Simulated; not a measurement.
# Tl2Ga2Se4, r2SCAN0: a self-consistent calculation at fixed positions

Program: an electronic-structure code (development build), plane waves with its own PAW datasets. The cell matches entry 7221239 of the Crystallography Open Database, at 1.016 times its volume per atom.

## Input

Lengths are in Å, energies in eV and positions fractional. Keys for the starting density, mixing and convergence are left out.

```yaml
crystal:
  lattice:
    - [0.0, 0.0, 6.451585]
    - [4.048201, -4.048201, 3.225792]
    - [4.048201, 4.048201, -3.225792]
  atoms:
    - { symbol: Tl, position: [0.25, 0.0, 0.0] }
    - { symbol: Tl, position: [0.75, 0.0, 0.0] }
    - { symbol: Ga, position: [0.75, 0.5, 0.5] }
    - { symbol: Ga, position: [0.25, 0.5, 0.5] }
    - { symbol: Se, position: [0.657, 0.5, 0.814] }
    - { symbol: Se, position: [0.157, 0.186, 0.5] }
    - { symbol: Se, position: [0.343, 0.5, 0.186] }
    - { symbol: Se, position: [0.843, 0.814, 0.5] }
kpoints:
  mp_grid: { grid: [2, 2, 2], shift: [0, 0, 0] }
magnetization:
  spin_polarized: false
scf:
  occupations: { method: fermi_dirac }
hamiltonian:
  pseudopotentials: { kind: paw }
  xc: r2scan0
basis:
  ecutwfc: 500
```

## Result

The hybrid ran on the mesh above. Its free energy and density were then corrected to a 4×3×3 mesh, by adding the change that an r2SCAN run showed between the two meshes.

- Free energy: -52405.4564 eV per cell, -6550.6820 eV per atom (its zero depends on the PAW datasets)
- Valence electrons: 116
- k-points at the start of the run: 4
- Spin: not polarised

Electrons near each atom are the smooth valence density's integral over a sphere (radii in Å: Tl 1.40, Ga 1.40, Se 1.40). The spheres may overlap, only waves up to 11 Å⁻¹ are summed, and the values aren't ionic charges.

| Atom | Electrons |
|---|---|
| Tl 1 | 11.10 |
| Tl 2 | 11.10 |
| Ga 3 | 12.15 |
| Ga 4 | 12.15 |
| Se 5 | 15.11 |
| Se 6 | 15.11 |
| Se 7 | 15.11 |
| Se 8 | 15.11 |

Long-wave Fourier components of the smooth valence density, as its integral over the cell times exp(-iG·r), in electrons:

| h k l | d, Å | Re | Im |
|---|---|---|---|
| 0 0 1 | 5.725 | -19.0 | 0.00 |
| 0 1 0 | 5.725 | -19.0 | 0.00 |
| 0 1 -1 | 4.048 | 18.4 | 0.00 |
| 0 1 1 | 4.048 | 18.4 | 0.00 |
| 2 1 -1 | 3.226 | 12.4 | 0.00 |
| 1 1 -2 | 3.158 | -34.6 | 0.00 |
| 1 0 1 | 3.158 | -34.6 | 0.00 |
| 1 0 -2 | 3.158 | 34.6 | 0.00 |
| 1 2 -1 | 3.158 | 34.6 | 0.00 |
| 1 -1 0 | 3.158 | 34.6 | 0.00 |
| 1 1 1 | 3.158 | 34.6 | 0.00 |
| 1 -1 -1 | 3.158 | -34.6 | 0.00 |
| 1 2 0 | 3.158 | -34.6 | 0.00 |
| 0 0 2 | 2.862 | 37.0 | 0.00 |

This state isn't known to be the ground state.
